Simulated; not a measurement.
# Ta2O6Ag2, PBE: a self-consistent calculation at fixed positions

Program: an electronic-structure code (development build), plane waves with its own PAW datasets. The cell matches entry 8103400 of the Crystallography Open Database, at 1.018 times its volume per atom.

## Input

Lengths are in Å, energies in eV and positions fractional. Keys for the starting density, mixing and convergence are left out.

```yaml
crystal:
  lattice:
    - [5.562045, 0.0, 0.0]
    - [-2.781023, 4.816878, 0.0]
    - [0.0, -3.211248, 4.600044]
  atoms:
    - { symbol: Ta, position: [0.0, 0.0, 0.0] }
    - { symbol: Ta, position: [0.5, 0.0, 0.5] }
    - { symbol: O, position: [0.8108, 0.5117, 0.753] }
    - { symbol: O, position: [0.2413, 0.0521, 0.753] }
    - { symbol: O, position: [0.7009, 0.9422, 0.753] }
    - { symbol: O, position: [0.7413, 0.9422, 0.253] }
    - { symbol: O, position: [0.2009, 0.5117, 0.253] }
    - { symbol: O, position: [0.3108, 0.0521, 0.253] }
    - { symbol: Ag, position: [0.2492, 0.4984, 0.7476] }
    - { symbol: Ag, position: [0.7492, 0.4984, 0.2476] }
kpoints:
  mp_grid: { grid: [4, 5, 4], shift: [0.0, 0.5, 0.0] }
magnetization:
  spin_polarized: false
scf:
  occupations: { method: fermi_dirac }
  lower_state_search: "off"
hamiltonian:
  pseudopotentials: { kind: paw }
  xc: pbe
basis:
  ecutwfc: 420
```

## Result

- Free energy: -38455.0970 eV per cell, -3845.5097 eV per atom (its zero depends on the PAW datasets)
- Energy extrapolated to zero smearing: -38455.0970 eV per cell
- Valence electrons: 100
- k-points at the start of the run: 42
- Spin: not polarised

Electrons near each atom are the smooth valence density's integral over a sphere (radii in Å: Ta 1.40, O 0.95, Ag 1.40). The spheres may overlap, only waves up to 11 Å⁻¹ are summed, and the values aren't ionic charges.

| Atom | Electrons |
|---|---|
| Ta 1 | 11.78 |
| Ta 2 | 11.78 |
| O 3 | 5.76 |
| O 4 | 5.76 |
| O 5 | 5.76 |
| O 6 | 5.76 |
| O 7 | 5.76 |
| O 8 | 5.76 |
| Ag 9 | 17.84 |
| Ag 10 | 17.84 |

Long-wave Fourier components of the smooth valence density, as its integral over the cell times exp(-iG·r), in electrons:

| h k l | d, Å | Re | Im |
|---|---|---|---|
| 0 1 0 | 3.950 | -4.10 | 0.83 |
| 1 0 -1 | 3.950 | -4.10 | -0.83 |
| 1 -1 1 | 3.950 | -4.10 | 0.83 |
| 0 1 -2 | 2.805 | 28.3 | -1.75 |
| 1 0 1 | 2.805 | 28.3 | 1.75 |
| 1 -1 -1 | 2.805 | 28.3 | -1.75 |
| 1 1 -1 | 2.781 | 26.2 | 0.00 |
| 1 -2 1 | 2.781 | 26.2 | 0.00 |
| 2 -1 0 | 2.781 | 26.2 | 0.00 |
| 1 1 0 | 2.380 | -9.75 | 0.20 |
| 1 1 -2 | 2.380 | 9.75 | 0.20 |
| 1 -2 0 | 2.380 | 9.75 | 0.20 |
| 1 -2 2 | 2.380 | -9.75 | 0.20 |
| 2 -1 1 | 2.380 | 9.75 | -0.20 |

This state isn't known to be the ground state.
